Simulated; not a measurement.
# Al2HgSe4, r2SCAN: a self-consistent calculation at fixed positions

Program: an electronic-structure code (development build), plane waves with its own PAW datasets. The cell is strained, with displaced atoms. It was generated, and needn't be a real material.

## Input

Lengths are in Å, energies in eV and positions fractional. Keys for the starting density, mixing and convergence are left out.

```yaml
crystal:
  lattice:
    - [0.05368, 5.612649, 0.116316]
    - [5.62421, 0.05368, -0.009636]
    - [2.84801, 2.723736, -5.276567]
  atoms:
    - { symbol: Al, position: [0.754347, 0.253798, 0.493099] }
    - { symbol: Hg, position: [0.002067, 0.000103, 0.004646] }
    - { symbol: Se, position: [0.40335, 0.413529, 0.72367] }
    - { symbol: Se, position: [0.582326, 0.124274, 0.277957] }
    - { symbol: Se, position: [0.86762, 0.866856, 0.721551] }
    - { symbol: Se, position: [0.133703, 0.605061, 0.276205] }
    - { symbol: Al, position: [0.506431, 0.494357, 0.990021] }
kpoints:
  mp_grid: { grid: [4, 4, 4], shift: [0.5, 0.5, 0.5] }
magnetization:
  spin_polarized: false
scf:
  occupations: { method: cold, width: 0.0332 }
  lower_state_search: "off"
hamiltonian:
  pseudopotentials: { kind: paw }
  xc: r2scan
basis:
  ecutwfc: 500
```

## Result

- Free energy: -36826.5499 eV per cell, -5260.9357 eV per atom (its zero depends on the PAW datasets)
- Energy extrapolated to zero smearing: -36826.5499 eV per cell
- Valence electrons: 90
- k-points at the start of the run: 32
- Spin: not polarised

Electrons near each atom are the smooth valence density's integral over a sphere (radii in Å: Al 1.40, Hg 1.40, Se 1.40). The spheres may overlap, only waves up to 11 Å⁻¹ are summed, and the values aren't ionic charges.

| Atom | Electrons |
|---|---|
| Al 1 | 2.37 |
| Hg 2 | 18.68 |
| Se 3 | 15.26 |
| Se 4 | 15.27 |
| Se 5 | 15.25 |
| Se 6 | 15.22 |
| Al 7 | 2.42 |

Long-wave Fourier components of the smooth valence density, as its integral over the cell times exp(-iG·r), in electrons:

| h k l | d, Å | Re | Im |
|---|---|---|---|
| 0 0 1 | 5.327 | 7.36 | -0.45 |
| 1 0 0 | 5.049 | 10.3 | 0.25 |
| 0 1 1 | 4.981 | 11.1 | -0.93 |
| 0 1 0 | 4.965 | 11.3 | 0.29 |
| 1 0 1 | 4.880 | 10.1 | -1.53 |
| 1 1 1 | 4.010 | 15.8 | -0.79 |
| 1 -1 0 | 3.933 | 15.5 | -0.55 |
| 1 1 0 | 3.245 | 14.2 | 44.3 |
| 1 -1 -1 | 3.213 | 15.8 | -44.2 |
| 1 1 2 | 3.163 | 14.3 | -44.5 |
| 1 -1 1 | 3.117 | 12.2 | 43.1 |
| 1 0 -1 | 3.058 | 17.4 | -0.68 |
| 0 1 2 | 3.008 | 16.5 | -2.17 |
| 0 1 -1 | 2.997 | 15.8 | 1.55 |

This state isn't known to be the ground state.
